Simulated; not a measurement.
# Al2LuGe2, r2SCAN: a self-consistent calculation at fixed positions

Program: an electronic-structure code (development build), plane waves with its own PAW datasets. The cell is strained, with displaced atoms. It was generated, and needn't be a real material.

## Input

Lengths are in Å, energies in eV and positions fractional. Keys for the starting density, mixing and convergence are left out.

```yaml
crystal:
  lattice:
    - [4.127845, 0.019587, -0.042282]
    - [-2.046959, 3.682821, -0.010177]
    - [-0.067234, -0.057504, 6.669388]
  atoms:
    - { symbol: Al, position: [0.346877, 0.68707, 0.607996] }
    - { symbol: Al, position: [0.633662, 0.293176, 0.402757] }
    - { symbol: Lu, position: [0.039022, 0.990823, 0.00486] }
    - { symbol: Ge, position: [0.309948, 0.725118, 0.280144] }
    - { symbol: Ge, position: [0.642008, 0.298036, 0.761034] }
kpoints:
  mp_grid: { grid: [5, 5, 3], shift: [0.5, 0.0, 0.5] }
magnetization:
  spin_polarized: false
scf:
  occupations: { method: fermi_dirac }
  lower_state_search: "off"
hamiltonian:
  pseudopotentials: { kind: paw }
  xc: r2scan
basis:
  ecutwfc: 500
```

## Result

- Free energy: -24430.7268 eV per cell, -4886.1454 eV per atom (its zero depends on the PAW datasets)
- Energy extrapolated to zero smearing: -24430.6996 eV per cell
- Valence electrons: 59
- k-points at the start of the run: 38
- Spin: not polarised

Electrons near each atom are the smooth valence density's integral over a sphere (radii in Å: Al 1.40, Lu 1.40, Ge 1.40). The spheres may overlap, only waves up to 11 Å⁻¹ are summed, and the values aren't ionic charges.

| Atom | Electrons |
|---|---|
| Al 1 | 2.34 |
| Al 2 | 2.37 |
| Lu 3 | 22.82 |
| Ge 4 | 13.49 |
| Ge 5 | 13.31 |

Long-wave Fourier components of the smooth valence density, as its integral over the cell times exp(-iG·r), in electrons:

| h k l | d, Å | Re | Im |
|---|---|---|---|
| 0 0 1 | 6.668 | 17.7 | -0.38 |
| 0 1 0 | 3.692 | 13.5 | 1.44 |
| 1 0 0 | 3.617 | 6.43 | -6.34 |
| 1 -1 0 | 3.589 | 1.74 | -9.12 |
| 0 0 2 | 3.334 | -1.33 | 4.16 |
| 0 1 -1 | 3.253 | -0.67 | 0.58 |
| 1 0 -1 | 3.214 | 34.9 | 1.18 |
| 0 1 1 | 3.207 | 36.9 | -3.54 |
| 1 -1 -1 | 3.172 | 6.07 | -9.25 |
| 1 -1 1 | 3.148 | 31.1 | -4.39 |
| 1 0 1 | 3.145 | 1.38 | -5.13 |
| 0 1 -2 | 2.495 | 20.7 | 2.86 |
| 1 0 -2 | 2.484 | 21.1 | 0.00 |
| 1 -1 -2 | 2.454 | 26.6 | 2.80 |

This state isn't known to be the ground state.
